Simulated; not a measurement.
# NbN, r2SCAN: a self-consistent calculation at fixed positions

Program: an electronic-structure code (development build), plane waves with its own PAW datasets. The cell is a known structure type with other elements put in, at an estimated volume. It was generated, and needn't be a real material.

## Input

Lengths are in Å, energies in eV and positions fractional. Keys for the starting density, mixing and convergence are left out.

```yaml
crystal:
  lattice:
    - [0.0, 2.34066157, 2.34066157]
    - [2.34066157, 0.0, 2.34066157]
    - [2.34066157, 2.34066157, 0.0]
  atoms:
    - { symbol: Nb, position: [0.0, 0.0, 0.0], spin: 2.0 }
    - { symbol: "N", position: [0.25, 0.25, 0.25] }
kpoints:
  mp_grid: { grid: [7, 7, 7], shift: [0.0, 0.0, 0.0] }
magnetization:
  spin_polarized: true
scf:
  occupations: { method: fermi_dirac, width: 0.0198 }
hamiltonian:
  pseudopotentials: { kind: paw }
  xc: r2scan
basis:
  ecutwfc: 500
```

## Result

- Free energy: -4950.1316 eV per cell, -2475.0658 eV per atom (its zero depends on the PAW datasets)
- Energy extrapolated to zero smearing: -4950.1303 eV per cell
- Valence electrons: 18
- k-points at the start of the run: 20
- Spin: collinear
- Total spin moment of the cell: about 0.1 μB

Electrons near each atom are the smooth valence density's integral over a sphere (radii in Å: Nb 1.40, N 1.02). The spheres may overlap, only waves up to 11 Å⁻¹ are summed, and the values aren't ionic charges. The spin moments are the program's own, from other spheres that don't overlap.

| Atom | Electrons | Spin moment, μB |
|---|---|---|
| Nb 1 | 11.87 | 0.03 |
| N 2 | 5.20 | 0.00 |

Long-wave Fourier components of the smooth valence density, as the integral over the cell of the density times exp(-iG·r), in electrons:

| h k l | d, Å | Re | Im |
|---|---|---|---|
| 0 0 1 | 2.703 | 5.99 | -3.13 |
| 0 1 0 | 2.703 | 5.99 | -3.13 |
| 1 0 0 | 2.703 | 5.99 | -3.13 |
| 1 1 1 | 2.703 | 5.99 | 3.13 |
| 0 1 1 | 2.341 | 2.17 | 0.00 |
| 1 0 1 | 2.341 | 2.17 | 0.00 |
| 1 1 0 | 2.341 | 2.17 | 0.00 |
| 1 2 1 | 1.655 | 3.84 | 0.00 |
| 2 1 1 | 1.655 | 3.84 | 0.00 |
| 0 1 -1 | 1.655 | 3.84 | 0.00 |
| 1 0 -1 | 1.655 | 3.84 | 0.00 |
| 1 1 2 | 1.655 | 3.84 | 0.00 |
| 1 -1 0 | 1.655 | 3.84 | 0.00 |
| 0 1 2 | 1.411 | 1.42 | 0.82 |

This state isn't known to be the ground state.
